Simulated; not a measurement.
# IrMn2FeN, r2SCAN0: a self-consistent calculation at fixed positions

Program: an electronic-structure code (development build), plane waves with its own PAW datasets. The cell is a crystal's, with a point defect. It was generated, and needn't be a real material.

## Input

Lengths are in Å, energies in eV and positions fractional. Keys for the starting density, mixing and convergence are left out.

```yaml
crystal:
  lattice:
    - [3.801786, 0.002304, 0.003431]
    - [0.002304, 3.814393, -0.019334]
    - [0.003431, -0.019334, 3.80551]
  atoms:
    - { symbol: Ir, position: [0.994931, 0.007308, 0.000729], spin: 1.0 }
    - { symbol: Mn, position: [0.000656, 0.490142, 0.507141], spin: 4.5 }
    - { symbol: Fe, position: [0.503678, 0.9932, 0.50304], spin: 4.0 }
    - { symbol: Mn, position: [0.495417, 0.510572, 0.001401], spin: 4.5 }
    - { symbol: "N", position: [0.493329, 0.505366, 0.502569], spin: 0.0 }
kpoints:
  mp_grid: { grid: [3, 3, 3], shift: [0, 0, 0] }
magnetization:
  spin_polarized: true
scf:
  occupations: { method: fermi_dirac }
  lower_state_search: full
hamiltonian:
  pseudopotentials: { kind: paw }
  xc: r2scan0
basis:
  ecutwfc: 500
```

## Result

The hybrid ran on the mesh above. Its free energy and density were then corrected to a 5×5×5 mesh, by adding the change that an r2SCAN run showed between the two meshes.

- Free energy: -24619.2616 eV per cell, -4923.8523 eV per atom (its zero depends on the PAW datasets)
- Valence electrons: 68
- Spin: collinear
- Total spin moment of the cell: about 3.7 μB

Electrons near each atom are the smooth valence density's integral over a sphere (radii in Å: Ir 1.40, Mn 1.40, Fe 1.40, N 1.02). The spheres may overlap, only waves up to 11 Å⁻¹ are summed, and the values aren't ionic charges. The spin moments are the program's own, from other spheres that don't overlap.

| Atom | Electrons | Spin moment, μB |
|---|---|---|
| Ir 1 | 16.27 | 0.31 |
| Mn 2 | 15.24 | 3.27 |
| Fe 3 | 16.27 | 3.03 |
| Mn 4 | 15.21 | -3.29 |
| N 5 | 5.42 | 0.00 |

Long-wave Fourier components of the smooth valence density, as its integral over the cell times exp(-iG·r), in electrons:

| h k l | d, Å | Re | Im |
|---|---|---|---|
| 0 1 0 | 3.814 | -2.38 | 0.16 |
| 0 0 1 | 3.805 | -4.44 | 0.68 |
| 1 0 0 | 3.802 | -4.41 | 0.13 |
| 0 1 -1 | 2.708 | 1.38 | 0.50 |
| 1 1 0 | 2.694 | 1.38 | -1.24 |
| 1 0 1 | 2.692 | 3.29 | 0.17 |
| 1 -1 0 | 2.691 | 1.32 | 3.21 |
| 1 0 -1 | 2.687 | 3.28 | -0.29 |
| 0 1 1 | 2.680 | 1.36 | 0.03 |
| 1 -1 1 | 2.206 | 29.7 | -0.65 |
| 1 1 -1 | 2.205 | 29.7 | 0.84 |
| 1 1 1 | 2.193 | 29.6 | -0.37 |
| 1 -1 -1 | 2.188 | 29.5 | 0.56 |
| 0 2 0 | 1.907 | 29.4 | 0.01 |

This state isn't known to be the ground state. A hybrid can settle in a wrong state on a partly filled d or f shell, so these values are doubtful.
